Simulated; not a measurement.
# Ho3NIn, a composed functional: a self-consistent calculation at fixed positions

Program: an electronic-structure code (development build), plane waves with its own PAW datasets. The cell is a known structure type with other elements put in, at an estimated volume. It was generated, and needn't be a real material.

## Input

Lengths are in Å, energies in eV and positions fractional. Keys for the starting density, mixing and convergence are left out.

```yaml
crystal:
  lattice:
    - [4.700433, 0.0, 0.0]
    - [0.0, 4.700433, 0.0]
    - [0.0, 0.0, 4.700433]
  atoms:
    - { symbol: Ho, position: [0.5, 0.5, 0.0], spin: 4.0 }
    - { symbol: Ho, position: [0.0, 0.5, 0.5], spin: 4.0 }
    - { symbol: Ho, position: [0.5, 0.0, 0.5], spin: 4.0 }
    - { symbol: "N", position: [0.5, 0.5, 0.5] }
    - { symbol: In, position: [0.0, 0.0, 0.0] }
kpoints:
  mp_grid: { grid: [4, 4, 4], shift: [0, 0, 0] }
magnetization:
  spin_polarized: true
scf:
  occupations: { method: cold, width: 0.0397 }
hamiltonian:
  pseudopotentials: { kind: paw }
  xc:
    exchange: pbe
    correlation: pbe
    exx: { coeff: 0.447, omega: 0.325 }
basis:
  ecutwfc: 420
```

## Result

- Free energy: -39956.8423 eV per cell, -7991.3685 eV per atom (its zero depends on the PAW datasets)
- Energy extrapolated to zero smearing: -39956.8419 eV per cell
- Valence electrons: 81
- k-points at the start of the run: 10
- Spin: collinear
- Total spin moment of the cell: about 12.3 μB

Electrons near each atom are the smooth valence density's integral over a sphere (radii in Å: Ho 1.40, N 1.02, In 1.40). The spheres may overlap, only waves up to 11 Å⁻¹ are summed, and the values aren't ionic charges. The spin moments are the program's own, from other spheres that don't overlap.

| Atom | Electrons | Spin moment, μB |
|---|---|---|
| Ho 1 | 18.88 | 4.03 |
| Ho 2 | 18.88 | 4.03 |
| Ho 3 | 18.88 | 4.03 |
| N 4 | 5.00 | -0.09 |
| In 5 | 11.62 | -0.06 |

Long-wave Fourier components of the smooth valence density, as its integral over the cell times exp(-iG·r), in electrons:

| h k l | d, Å | Re | Im |
|---|---|---|---|
| 0 0 1 | 4.700 | -11.0 | 0.00 |
| 0 1 0 | 4.700 | -11.0 | 0.00 |
| 1 0 0 | 4.700 | -11.0 | 0.00 |
| 0 1 1 | 3.324 | -2.22 | 0.00 |
| 0 1 -1 | 3.324 | -2.22 | 0.00 |
| 1 0 1 | 3.324 | -2.22 | 0.00 |
| 1 0 -1 | 3.324 | -2.22 | 0.00 |
| 1 1 0 | 3.324 | -2.22 | 0.00 |
| 1 -1 0 | 3.324 | -2.22 | 0.00 |
| 1 1 1 | 2.714 | 40.9 | 0.00 |
| 1 1 -1 | 2.714 | 40.9 | 0.00 |
| 1 -1 1 | 2.714 | 40.9 | 0.00 |
| 1 -1 -1 | 2.714 | 40.9 | 0.00 |
| 0 0 2 | 2.350 | 41.6 | 0.00 |

This state isn't known to be the ground state. An open f shell has many self-consistent states, and a run often ends in a higher one.
